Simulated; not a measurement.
# Pt4Ge4, PBEsol: a self-consistent calculation at fixed positions

Program: an electronic-structure code (development build), plane waves with its own PAW datasets. The cell is strained, with displaced atoms. It was generated, and needn't be a real material.

## Input

Lengths are in Å, energies in eV and positions fractional. Keys for the starting density, mixing and convergence are left out.

```yaml
crystal:
  lattice:
    - [6.328821, -0.066335, 0.051061]
    - [-0.062456, 5.667814, 0.062582]
    - [0.031041, 0.040407, 3.772113]
  atoms:
    - { symbol: Pt, position: [0.213791, 0.052794, 0.311235] }
    - { symbol: Pt, position: [0.832291, 0.946063, 0.710664] }
    - { symbol: Pt, position: [0.690468, 0.457201, 0.752716] }
    - { symbol: Pt, position: [0.367095, 0.557451, 0.250798] }
    - { symbol: Ge, position: [0.652641, 0.254674, 0.267726] }
    - { symbol: Ge, position: [0.41926, 0.819068, 0.715348] }
    - { symbol: Ge, position: [0.11881, 0.332856, 0.778091] }
    - { symbol: Ge, position: [0.874091, 0.660011, 0.232443] }
kpoints:
  mp_grid: { grid: [3, 3, 5], shift: [0.0, 0.0, 0.5] }
magnetization:
  spin_polarized: false
scf:
  occupations: { method: fermi_dirac }
  lower_state_search: "off"
hamiltonian:
  pseudopotentials: { kind: paw }
  xc: pbesol
basis:
  ecutwfc: 420
```

## Result

- Free energy: -66549.9040 eV per cell, -8318.7380 eV per atom (its zero depends on the PAW datasets)
- Energy extrapolated to zero smearing: -66549.8463 eV per cell
- Valence electrons: 128
- k-points at the start of the run: 23
- Spin: not polarised

Electrons near each atom are the smooth valence density's integral over a sphere (radii in Å: Pt 1.40, Ge 1.40). The spheres may overlap, only waves up to 11 Å⁻¹ are summed, and the values aren't ionic charges.

| Atom | Electrons |
|---|---|
| Pt 1 | 17.02 |
| Pt 2 | 17.02 |
| Pt 3 | 17.56 |
| Pt 4 | 17.18 |
| Ge 5 | 13.67 |
| Ge 6 | 13.25 |
| Ge 7 | 12.93 |
| Ge 8 | 13.20 |

Long-wave Fourier components of the smooth valence density, as its integral over the cell times exp(-iG·r), in electrons:

| h k l | d, Å | Re | Im |
|---|---|---|---|
| 1 0 0 | 6.327 | -5.18 | 5.91 |
| 0 1 0 | 5.666 | -7.99 | 0.05 |
| 1 -1 0 | 4.267 | 11.1 | -3.67 |
| 1 1 0 | 4.176 | 9.89 | -10.8 |
| 0 0 1 | 3.771 | -8.36 | 0.26 |
| 1 0 1 | 3.263 | -10.9 | 5.89 |
| 1 0 -1 | 3.216 | 15.0 | -2.31 |
| 0 1 1 | 3.172 | -11.1 | 3.88 |
| 2 0 0 | 3.163 | -23.0 | 7.47 |
| 0 1 -1 | 3.108 | -7.13 | -5.87 |
| 1 1 1 | 2.837 | 8.90 | -4.62 |
| 1 -1 -1 | 2.833 | 22.6 | 1.63 |
| 0 2 0 | 2.833 | 8.52 | 5.90 |
| 1 -1 1 | 2.818 | -24.4 | 1.24 |

This state isn't known to be the ground state.
